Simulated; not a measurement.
# Pb4As2O6Cl4, PBE: a self-consistent calculation at fixed positions

Program: an electronic-structure code (development build), plane waves with its own PAW datasets. The cell is strained, with displaced atoms. It was generated, and needn't be a real material.

## Input

Lengths are in Å, energies in eV and positions fractional. Keys for the starting density, mixing and convergence are left out.

```yaml
crystal:
  lattice:
    - [6.389334, 0.048702, 0.011667]
    - [0.041978, 5.427662, -0.014946]
    - [-0.094636, -0.025988, 9.102521]
  atoms:
    - { symbol: Pb, position: [0.260775, 0.273257, 0.45774] }
    - { symbol: Pb, position: [0.692993, 0.730655, 0.561404] }
    - { symbol: Pb, position: [0.517694, 0.251414, 0.846396] }
    - { symbol: Pb, position: [0.500493, 0.75697, 0.178842] }
    - { symbol: As, position: [0.783513, 0.231294, 0.320219] }
    - { symbol: As, position: [0.228972, 0.763972, 0.695908] }
    - { symbol: O, position: [0.714444, 0.239716, 0.130311] }
    - { symbol: O, position: [0.266875, 0.752608, 0.896504] }
    - { symbol: O, position: [0.602178, 0.98642, 0.328296] }
    - { symbol: O, position: [0.383367, 0.533648, 0.643811] }
    - { symbol: O, position: [0.365947, 0.992978, 0.651012] }
    - { symbol: O, position: [0.612119, 0.512783, 0.35963] }
    - { symbol: Cl, position: [0.260221, 0.275815, 0.102801] }
    - { symbol: Cl, position: [0.766026, 0.699886, 0.880622] }
    - { symbol: Cl, position: [0.891822, 0.255093, 0.656456] }
    - { symbol: Cl, position: [0.106891, 0.73779, 0.352617] }
kpoints:
  mp_grid: { grid: [3, 4, 2], shift: [0.5, 0.5, 0.0] }
magnetization:
  spin_polarized: false
scf:
  occupations: { method: fermi_dirac }
  lower_state_search: "off"
hamiltonian:
  pseudopotentials: { kind: paw }
  xc: pbe
basis:
  ecutwfc: 420
```

## Result

- Free energy: -65058.9825 eV per cell, -4066.1864 eV per atom (its zero depends on the PAW datasets)
- Energy extrapolated to zero smearing: -65058.8419 eV per cell
- Valence electrons: 150
- k-points at the start of the run: 12
- Spin: not polarised

Electrons near each atom are the smooth valence density's integral over a sphere (radii in Å: Pb 1.40, As 1.40, O 0.95, Cl 1.28). The spheres may overlap, only waves up to 11 Å⁻¹ are summed, and the values aren't ionic charges.

| Atom | Electrons |
|---|---|
| Pb 1 | 11.85 |
| Pb 2 | 11.91 |
| Pb 3 | 11.75 |
| Pb 4 | 12.07 |
| As 5 | 14.99 |
| As 6 | 16.23 |
| O 7 | 5.58 |
| O 8 | 5.50 |
| O 9 | 5.82 |
| O 10 | 5.86 |
| O 11 | 5.91 |
| O 12 | 5.70 |
| Cl 13 | 6.13 |
| Cl 14 | 6.15 |
| Cl 15 | 6.20 |
| Cl 16 | 6.20 |

Long-wave Fourier components of the smooth valence density, as its integral over the cell times exp(-iG·r), in electrons:

| h k l | d, Å | Re | Im |
|---|---|---|---|
| 0 0 1 | 9.103 | -24.3 | 0.63 |
| 1 0 0 | 6.388 | -32.6 | -0.59 |
| 0 1 0 | 5.427 | -2.70 | 2.25 |
| 1 0 -1 | 5.250 | -26.6 | -0.62 |
| 1 0 1 | 5.208 | 16.3 | 1.58 |
| 0 1 -1 | 4.673 | 18.3 | 0.42 |
| 0 1 1 | 4.650 | -15.4 | -3.13 |
| 0 0 2 | 4.551 | -18.3 | 1.00 |
| 1 1 0 | 4.168 | 12.8 | -4.40 |
| 1 -1 0 | 4.105 | -12.5 | 3.45 |
| 1 1 -1 | 3.804 | 9.67 | 3.34 |
| 1 1 1 | 3.775 | -1.05 | 7.73 |
| 1 -1 -1 | 3.744 | -23.2 | -5.90 |
| 1 -1 1 | 3.740 | 8.80 | -5.63 |

This state isn't known to be the ground state.
